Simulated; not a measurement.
# Cl6Ni2, PBEsol +U with spin-orbit coupling: a self-consistent calculation at fixed positions

Program: an electronic-structure code (development build), plane waves with its own PAW datasets. The cell is a known structure type with other elements put in, at an estimated volume. It was generated, and needn't be a real material.

## Input

Lengths are in Å, energies in eV and positions fractional. Keys for the starting density, mixing and convergence are left out.

```yaml
crystal:
  lattice:
    - [1.700646, 2.945606, 0.0]
    - [-1.700645, 2.945606, 8.329492]
    - [3.401291, 0.0, 8.329492]
  atoms:
    - { symbol: Cl, position: [0.0, 0.0, 0.0] }
    - { symbol: Cl, position: [0.5, 0.5, 0.5] }
    - { symbol: Cl, position: [0.333335, 0.333335, 0.999995] }
    - { symbol: Cl, position: [0.833335, 0.833335, 0.499995] }
    - { symbol: Cl, position: [0.166665, 0.166665, 0.500005] }
    - { symbol: Cl, position: [0.666665, 0.666665, 5.0e-06] }
    - { symbol: Ni, position: [0.25, 0.75, 0.75], spin: 2, spin_axis: [0.37804, 0.0, 0.92579] }
    - { symbol: Ni, position: [0.75, 0.25, 0.25], spin: 2, spin_axis: [0.37804, 0.0, 0.92579] }
kpoints:
  mp_grid: { grid: [5, 3, 3], shift: [0.5, 0.5, 0.5] }
magnetization:
  noncollinear: true
  spin_orbit: true
scf:
  occupations: { method: fermi_dirac }
hamiltonian:
  pseudopotentials: { kind: paw_fr }
  xc: pbesol
  hubbard:
    projectors: all-electron-ortho-atomic
    sites: [{ species: Ni, l: d, u: 6.09, j: 0.87 }]
basis:
  ecutwfc: 420
```

## Result

- Free energy: -17975.2127 eV per cell, -2246.9016 eV per atom (its zero depends on the PAW datasets)
- Energy extrapolated to zero smearing: -17975.1330 eV per cell
- Valence electrons: 78
- k-points at the start of the run: 23
- Spin: spinor wavefunctions
- Total spin moment of the cell: about (2.0, -0.3, 0.2) μB

Electrons near each atom are the smooth valence density's integral over a sphere (radii in Å: Cl 1.28, Ni 1.38). The spheres may overlap, only waves up to 11 Å⁻¹ are summed, and the values aren't ionic charges. The spin moments are the program's own, under a smooth weight round each atom that overlaps its neighbours', so an atom can show some of a neighbour's spin and they needn't add up to the total.

| Atom | Electrons | Spin moment (x, y, z), μB |
|---|---|---|
| Cl 1 | 5.85 | -0.64, 0.10, -0.06 |
| Cl 2 | 5.85 | -0.64, 0.10, -0.06 |
| Cl 3 | 6.23 | 0.11, -0.02, 0.01 |
| Cl 4 | 6.23 | 0.11, -0.02, 0.01 |
| Cl 5 | 6.23 | 0.11, -0.02, 0.01 |
| Cl 6 | 6.23 | 0.11, -0.02, 0.01 |
| Ni 7 | 17.28 | 1.54, -0.25, 0.14 |
| Ni 8 | 17.28 | 1.54, -0.25, 0.14 |

Eigenvalues of the Hubbard occupation matrices (spin and orbital together):

- Ni 7 3d: 0.19 0.19 0.99 0.99 0.99 0.99 1.00 1.00 1.00 1.00
- Ni 8 3d: 0.19 0.19 0.99 0.99 0.99 0.99 1.00 1.00 1.00 1.00

Long-wave Fourier components of the smooth valence density, as its integral over the cell times exp(-iG·r), in electrons:

| h k l | d, Å | Re | Im |
|---|---|---|---|
| 0 1 1 | 8.329 | -34.2 | 0.00 |
| 0 2 2 | 4.165 | 30.3 | 0.00 |
| 1 1 0 | 2.946 | 26.5 | 0.00 |
| 1 0 1 | 2.946 | 26.5 | 0.00 |
| 0 1 -1 | 2.946 | 26.5 | 0.00 |
| 1 2 1 | 2.777 | -7.45 | 0.00 |
| 1 0 -1 | 2.777 | -25.9 | 0.00 |
| 1 1 2 | 2.777 | -25.9 | 0.00 |
| 1 -1 0 | 2.777 | -7.45 | 0.00 |
| 0 2 0 | 2.777 | -25.9 | 0.00 |
| 0 0 2 | 2.777 | -7.46 | 0.00 |
| 0 3 3 | 2.776 | -7.67 | 0.00 |
| 1 3 2 | 2.405 | 23.5 | 0.00 |
| 1 -1 -2 | 2.405 | 37.7 | 0.00 |

This state isn't known to be the ground state.
